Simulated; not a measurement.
# Cs2H6B6, a composed functional: a self-consistent calculation at fixed positions

Program: an electronic-structure code (development build), plane waves with its own PAW datasets. The cell is a known structure type with other elements put in, at an estimated volume, with no exact symmetry. It was generated, and needn't be a real material.

## Input

Lengths are in Å, energies in eV and positions fractional. Keys for the starting density, mixing and convergence are left out.

```yaml
crystal:
  lattice:
    - [0.07165895, 4.59176447, 4.83010551]
    - [4.71672125, 0.08655911, 4.81520535]
    - [4.85259008, 4.71273313, -0.04930971]
  atoms:
    - { symbol: Cs, position: [0.241367, 0.259155, 0.239497] }
    - { symbol: Cs, position: [0.754543, 0.767427, 0.718407] }
    - { symbol: H, position: [0.782688, 0.240268, 0.24116] }
    - { symbol: H, position: [0.224649, 0.756997, 0.253569] }
    - { symbol: H, position: [0.225189, 0.755134, 0.771145] }
    - { symbol: H, position: [0.747878, 0.256673, 0.761151] }
    - { symbol: H, position: [0.253605, 0.228068, 0.754591] }
    - { symbol: H, position: [0.760914, 0.742008, 0.257004] }
    - { symbol: B, position: [0.868953, 0.12896, 0.128096] }
    - { symbol: B, position: [0.131432, 0.889046, 0.095098] }
    - { symbol: B, position: [0.103199, 0.882863, 0.882849] }
    - { symbol: B, position: [0.897639, 0.10704, 0.883796] }
    - { symbol: B, position: [0.100515, 0.124648, 0.865939] }
    - { symbol: B, position: [0.863582, 0.882483, 0.130657] }
kpoints:
  mp_grid: { grid: [4, 4, 3], shift: [0.0, 0.0, 0.0] }
magnetization:
  spin_polarized: false
scf:
  occupations: { method: fermi_dirac }
  lower_state_search: "off"
hamiltonian:
  pseudopotentials: { kind: paw }
  xc:
    exchange: { pbe: { weight: 1.0, kappa: 0.721, mu: 0.1938 } }
    correlation: pbe
basis:
  ecutwfc: 420
```

## Result

- Free energy: -12311.5551 eV per cell, -879.3968 eV per atom (its zero depends on the PAW datasets)
- Energy extrapolated to zero smearing: -12311.5551 eV per cell
- Valence electrons: 42
- k-points at the start of the run: 26
- Spin: not polarised

Electrons near each atom are the smooth valence density's integral over a sphere (radii in Å: Cs 1.40, H 0.66, B 1.15). The spheres may overlap, only waves up to 11 Å⁻¹ are summed, and the values aren't ionic charges.

| Atom | Electrons |
|---|---|
| Cs 1 | 6.69 |
| Cs 2 | 6.69 |
| H 3 | 0.87 |
| H 4 | 0.79 |
| H 5 | 0.82 |
| H 6 | 0.75 |
| H 7 | 0.73 |
| H 8 | 0.78 |
| B 9 | 3.96 |
| B 10 | 4.11 |
| B 11 | 4.45 |
| B 12 | 4.62 |
| B 13 | 4.33 |
| B 14 | 3.85 |

Long-wave Fourier components of the smooth valence density, as its integral over the cell times exp(-iG·r), in electrons:

| h k l | d, Å | Re | Im |
|---|---|---|---|
| 0 0 1 | 5.583 | 10.2 | 0.06 |
| 1 1 1 | 5.508 | 11.2 | 0.41 |
| 1 0 0 | 5.391 | 11.8 | 0.39 |
| 0 1 0 | 5.370 | 11.2 | -0.19 |
| 1 1 0 | 4.847 | 0.11 | 0.67 |
| 0 1 1 | 4.745 | -0.04 | -0.25 |
| 1 0 1 | 4.606 | 0.59 | -1.11 |
| 1 0 -1 | 3.413 | 9.65 | -1.32 |
| 1 1 2 | 3.380 | 9.68 | 2.05 |
| 1 2 1 | 3.369 | 9.77 | -0.30 |
| 0 1 -1 | 3.350 | 9.66 | -1.72 |
| 2 1 1 | 3.327 | 9.94 | 0.78 |
| 1 -1 0 | 3.234 | 9.26 | 0.76 |
| 1 1 -1 | 2.932 | 3.36 | -0.56 |

This state isn't known to be the ground state.
